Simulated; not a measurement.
# Fe2Au2Mn2, PBEsol: a self-consistent calculation at fixed positions

Program: an electronic-structure code (development build), plane waves with its own PAW datasets. The cell is a known structure type with other elements put in, then strained and with its atoms displaced. It was generated, and needn't be a real material.

## Input

Lengths are in Å, energies in eV and positions fractional. Keys for the starting density, mixing and convergence are left out.

```yaml
crystal:
  lattice:
    - [2.109789, 3.725401, -0.028194]
    - [-2.240282, 3.800741, -0.070993]
    - [0.055317, -0.074016, 5.687341]
  atoms:
    - { symbol: Fe, position: [0.989462, 0.963429, 0.991978] }
    - { symbol: Fe, position: [0.980156, 0.010622, 0.456845] }
    - { symbol: Au, position: [0.268971, 0.371943, 0.258248] }
    - { symbol: Au, position: [0.651367, 0.693654, 0.745181] }
    - { symbol: Mn, position: [0.664946, 0.670688, 0.25623] }
    - { symbol: Mn, position: [0.345859, 0.37488, 0.762334] }
kpoints:
  mp_grid: { grid: [5, 5, 3], shift: [0.0, 0.0, 0.0] }
magnetization:
  spin_polarized: false
scf:
  occupations: { method: fermi_dirac, width: 0.0558 }
  lower_state_search: "off"
hamiltonian:
  pseudopotentials: { kind: paw }
  xc: pbesol
basis:
  ecutwfc: 420
```

## Result

- Free energy: -42642.9973 eV per cell, -7107.1662 eV per atom (its zero depends on the PAW datasets)
- Energy extrapolated to zero smearing: -42642.8912 eV per cell
- Valence electrons: 100
- k-points at the start of the run: 38
- Spin: not polarised

Electrons near each atom are the smooth valence density's integral over a sphere (radii in Å: Fe 1.40, Au 1.40, Mn 1.40). The spheres may overlap, only waves up to 11 Å⁻¹ are summed, and the values aren't ionic charges.

| Atom | Electrons |
|---|---|
| Fe 1 | 15.41 |
| Fe 2 | 15.40 |
| Au 3 | 18.07 |
| Au 4 | 17.99 |
| Mn 5 | 14.63 |
| Mn 6 | 14.49 |

Long-wave Fourier components of the smooth valence density, as its integral over the cell times exp(-iG·r), in electrons:

| h k l | d, Å | Re | Im |
|---|---|---|---|
| 0 0 1 | 5.685 | -0.33 | -3.15 |
| 0 1 0 | 3.821 | -3.11 | 7.14 |
| 1 1 0 | 3.760 | 0.34 | 5.20 |
| 1 0 0 | 3.709 | 3.17 | 0.43 |
| 0 1 -1 | 3.216 | 4.05 | 3.40 |
| 1 1 -1 | 3.174 | 0.74 | 1.96 |
| 0 1 1 | 3.129 | -3.24 | 1.76 |
| 1 0 1 | 3.111 | -3.03 | -10.0 |
| 1 0 -1 | 3.102 | 4.03 | 7.34 |
| 1 1 1 | 3.100 | 0.34 | 5.54 |
| 0 0 2 | 2.843 | -21.5 | 9.68 |
| 0 1 -2 | 2.314 | 34.8 | -5.94 |
| 1 1 -2 | 2.296 | 35.6 | -2.22 |
| 1 0 2 | 2.260 | 33.1 | 7.55 |

This state isn't known to be the ground state.
